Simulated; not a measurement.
# N4S4Sr2C4, r2SCAN: a self-consistent calculation at fixed positions

Program: an electronic-structure code (development build), plane waves with its own PAW datasets. The cell is strained, with displaced atoms. It was generated, and needn't be a real material.

## Input

Lengths are in Å, energies in eV and positions fractional. Keys for the starting density, mixing and convergence are left out.

```yaml
crystal:
  lattice:
    - [4.920145, 3.305143, -0.014879]
    - [4.910508, -3.290816, -0.00982]
    - [0.2046, 0.006522, -8.115241]
  atoms:
    - { symbol: "N", position: [0.71508, 0.159183, 0.448456] }
    - { symbol: "N", position: [0.83455, 0.28396, 0.044229] }
    - { symbol: "N", position: [0.264084, 0.834403, 0.54894] }
    - { symbol: "N", position: [0.148741, 0.738522, 0.940797] }
    - { symbol: S, position: [0.24993, 0.350409, 0.327677] }
    - { symbol: S, position: [0.660974, 0.746818, 0.175779] }
    - { symbol: S, position: [0.765026, 0.640085, 0.67533] }
    - { symbol: S, position: [0.346027, 0.245084, 0.82255] }
    - { symbol: Sr, position: [0.106343, 0.88882, 0.254433] }
    - { symbol: Sr, position: [0.909043, 0.088701, 0.759612] }
    - { symbol: C, position: [0.511031, 0.235576, 0.398092] }
    - { symbol: C, position: [0.752297, 0.479559, 0.098332] }
    - { symbol: C, position: [0.490631, 0.757017, 0.608356] }
    - { symbol: C, position: [0.238776, 0.519482, 0.893067] }
kpoints:
  mp_grid: { grid: [4, 4, 3], shift: [0.5, 0.5, 0.5] }
magnetization:
  spin_polarized: false
scf:
  occupations: { method: gaussian, width: 0.1742 }
  lower_state_search: "off"
hamiltonian:
  pseudopotentials: { kind: paw }
  xc: r2scan
basis:
  ecutwfc: 500
```

## Result

- Free energy: -13285.7886 eV per cell, -948.9849 eV per atom (its zero depends on the PAW datasets)
- Energy extrapolated to zero smearing: -13285.7886 eV per cell
- Valence electrons: 80
- k-points at the start of the run: 24
- Spin: not polarised

Electrons near each atom are the smooth valence density's integral over a sphere (radii in Å: N 1.02, S 1.32, Sr 1.40, C 1.06). The spheres may overlap, only waves up to 11 Å⁻¹ are summed, and the values aren't ionic charges.

| Atom | Electrons |
|---|---|
| N 1 | 5.29 |
| N 2 | 5.39 |
| N 3 | 5.00 |
| N 4 | 5.17 |
| S 5 | 5.86 |
| S 6 | 5.76 |
| S 7 | 5.70 |
| S 8 | 5.71 |
| Sr 9 | 7.98 |
| Sr 10 | 8.02 |
| C 11 | 4.89 |
| C 12 | 4.93 |
| C 13 | 4.30 |
| C 14 | 4.53 |

Long-wave Fourier components of the smooth valence density, as the integral over the cell of the density times exp(-iG·r), in electrons:

| h k l | d, Å | Re | Im |
|---|---|---|---|
| 0 0 1 | 8.115 | 0.12 | 0.66 |
| 1 0 0 | 5.484 | 4.72 | -0.27 |
| 0 1 0 | 5.469 | 3.71 | 0.84 |
| 1 1 0 | 4.913 | 13.2 | 0.89 |
| 1 0 1 | 4.579 | 8.40 | 2.18 |
| 0 1 1 | 4.565 | -7.47 | 0.18 |
| 1 0 -1 | 4.509 | 8.69 | -0.09 |
| 0 1 -1 | 4.506 | -8.19 | -0.67 |
| 1 1 1 | 4.256 | 0.76 | -0.70 |
| 1 1 -1 | 4.152 | 0.22 | -1.31 |
| 0 0 2 | 4.057 | -4.93 | 1.91 |
| 1 -1 0 | 3.298 | -1.68 | -2.11 |
| 1 0 2 | 3.288 | 7.21 | 1.86 |
| 0 1 2 | 3.281 | 7.13 | 0.27 |

This state isn't known to be the ground state.
